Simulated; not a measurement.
# LiMg11F24, r2SCAN: a self-consistent calculation at fixed positions

Program: an electronic-structure code (development build), plane waves with its own PAW datasets. The cell is a crystal's, with a point defect. It was generated, and needn't be a real material.

## Input

Lengths are in Å, energies in eV and positions fractional. Keys for the starting density, mixing and convergence are left out.

```yaml
crystal:
  lattice:
    - [4.66078061, 4.66078061, 0.0]
    - [-4.66078061, 4.66078061, 0.0]
    - [0.0, 0.0, 9.22834561]
  atoms:
    - { symbol: Li, position: [0.0, 0.0, 0.0] }
    - { symbol: Mg, position: [0.0, 0.0, 0.333333333] }
    - { symbol: Mg, position: [0.0, 0.0, 0.666666667] }
    - { symbol: Mg, position: [0.5, 0.5, 0.0] }
    - { symbol: Mg, position: [0.5, 0.5, 0.333333333] }
    - { symbol: Mg, position: [0.5, 0.5, 0.666666667] }
    - { symbol: Mg, position: [0.5, 0.0, 0.166666667] }
    - { symbol: Mg, position: [0.5, 0.0, 0.5] }
    - { symbol: Mg, position: [0.5, 0.0, 0.833333333] }
    - { symbol: Mg, position: [0.0, 0.5, 0.166666667] }
    - { symbol: Mg, position: [0.0, 0.5, 0.5] }
    - { symbol: Mg, position: [0.0, 0.5, 0.833333333] }
    - { symbol: F, position: [0.310602125, 0.0, 0.0], spin: 0.1667 }
    - { symbol: F, position: [0.304, 0.0, 0.333333333] }
    - { symbol: F, position: [0.304, 0.0, 0.666666667] }
    - { symbol: F, position: [0.804, 0.5, 0.0] }
    - { symbol: F, position: [0.804, 0.5, 0.333333333] }
    - { symbol: F, position: [0.804, 0.5, 0.666666667] }
    - { symbol: F, position: [0.689397875, 0.0, 0.0], spin: 0.1667 }
    - { symbol: F, position: [0.696, 0.0, 0.333333333] }
    - { symbol: F, position: [0.696, 0.0, 0.666666667] }
    - { symbol: F, position: [0.196, 0.5, 0.0] }
    - { symbol: F, position: [0.196, 0.5, 0.333333333] }
    - { symbol: F, position: [0.196, 0.5, 0.666666667] }
    - { symbol: F, position: [0.5, 0.696, 0.166666667] }
    - { symbol: F, position: [0.5, 0.696, 0.5] }
    - { symbol: F, position: [0.5, 0.696, 0.833333333] }
    - { symbol: F, position: [0.0, 0.200246308, 0.170277472], spin: 0.1667 }
    - { symbol: F, position: [0.0, 0.196, 0.5] }
    - { symbol: F, position: [0.0, 0.200246308, 0.829722528], spin: 0.1667 }
    - { symbol: F, position: [0.5, 0.304, 0.166666667] }
    - { symbol: F, position: [0.5, 0.304, 0.5] }
    - { symbol: F, position: [0.5, 0.304, 0.833333333] }
    - { symbol: F, position: [0.0, 0.799753692, 0.170277472], spin: 0.1667 }
    - { symbol: F, position: [0.0, 0.804, 0.5] }
    - { symbol: F, position: [0.0, 0.799753692, 0.829722528], spin: 0.1667 }
kpoints:
  mp_grid: { grid: [3, 3, 2], shift: [0.0, 0.0, 0.0] }
magnetization:
  spin_polarized: true
scf:
  occupations: { method: fermi_dirac }
hamiltonian:
  pseudopotentials: { kind: paw }
  xc: r2scan
basis:
  ecutwfc: 500
```

## Result

- Free energy: -40892.0307 eV per cell, -1135.8897 eV per atom (its zero depends on the PAW datasets)
- Energy extrapolated to zero smearing: -40891.8935 eV per cell
- Valence electrons: 281
- k-points at the start of the run: 8
- Spin: collinear

Electrons near each atom are the smooth valence density's integral over a sphere (radii in Å: Li 1.40, Mg 1.40, F 0.96). The spheres may overlap, only waves up to 11 Å⁻¹ are summed, and the values aren't ionic charges. The spin moments are the program's own, from other spheres that don't overlap.

| Atom | Electrons | Spin moment, μB |
|---|---|---|
| Li 1 | 3.27 | 0.00 |
| Mg 2 | 9.75 | 0.00 |
| Mg 3 | 9.75 | 0.00 |
| Mg 4 | 9.74 | 0.00 |
| Mg 5 | 9.74 | 0.00 |
| Mg 6 | 9.74 | 0.00 |
| Mg 7 | 9.81 | 0.00 |
| Mg 8 | 9.74 | 0.00 |
| Mg 9 | 9.81 | 0.00 |
| Mg 10 | 9.81 | 0.00 |
| Mg 11 | 9.74 | 0.00 |
| Mg 12 | 9.81 | 0.00 |
| F 13 | 6.73 | 0.11 |
| F 14 | 6.79 | 0.01 |
| F 15 | 6.79 | 0.01 |
| F 16 | 6.79 | 0.02 |
| F 17 | 6.79 | 0.01 |
| F 18 | 6.79 | 0.01 |
| F 19 | 6.73 | 0.11 |
| F 20 | 6.79 | 0.01 |
| F 21 | 6.79 | 0.01 |
| F 22 | 6.79 | 0.02 |
| F 23 | 6.79 | 0.01 |
| F 24 | 6.79 | 0.01 |
| F 25 | 6.79 | 0.01 |
| F 26 | 6.80 | 0.00 |
| F 27 | 6.79 | 0.01 |
| F 28 | 6.73 | 0.10 |
| F 29 | 6.80 | 0.00 |
| F 30 | 6.73 | 0.10 |
| F 31 | 6.79 | 0.01 |
| F 32 | 6.80 | 0.00 |
| F 33 | 6.79 | 0.01 |
| F 34 | 6.73 | 0.10 |
| F 35 | 6.80 | 0.00 |
| F 36 | 6.73 | 0.10 |

Long-wave Fourier components of the smooth valence density, as its integral over the cell times exp(-iG·r), in electrons:

| h k l | d, Å | Re | Im |
|---|---|---|---|
| 0 0 1 | 9.228 | -7.15 | 0.00 |
| 0 1 0 | 6.591 | -7.03 | 0.00 |
| 1 0 0 | 6.591 | -6.85 | 0.00 |
| 0 1 1 | 5.364 | -6.63 | 0.00 |
| 0 1 -1 | 5.364 | -6.63 | 0.00 |
| 1 0 1 | 5.364 | -7.17 | 0.00 |
| 1 0 -1 | 5.364 | -7.17 | 0.00 |
| 1 1 0 | 4.661 | -7.11 | 0.00 |
| 1 -1 0 | 4.661 | -7.11 | 0.00 |
| 0 0 2 | 4.614 | -6.92 | 0.00 |
| 1 1 1 | 4.160 | -6.75 | 0.00 |
| 1 1 -1 | 4.160 | -6.75 | 0.00 |
| 1 -1 1 | 4.160 | -6.75 | 0.00 |
| 1 -1 -1 | 4.160 | -6.75 | 0.00 |

This state isn't known to be the ground state.
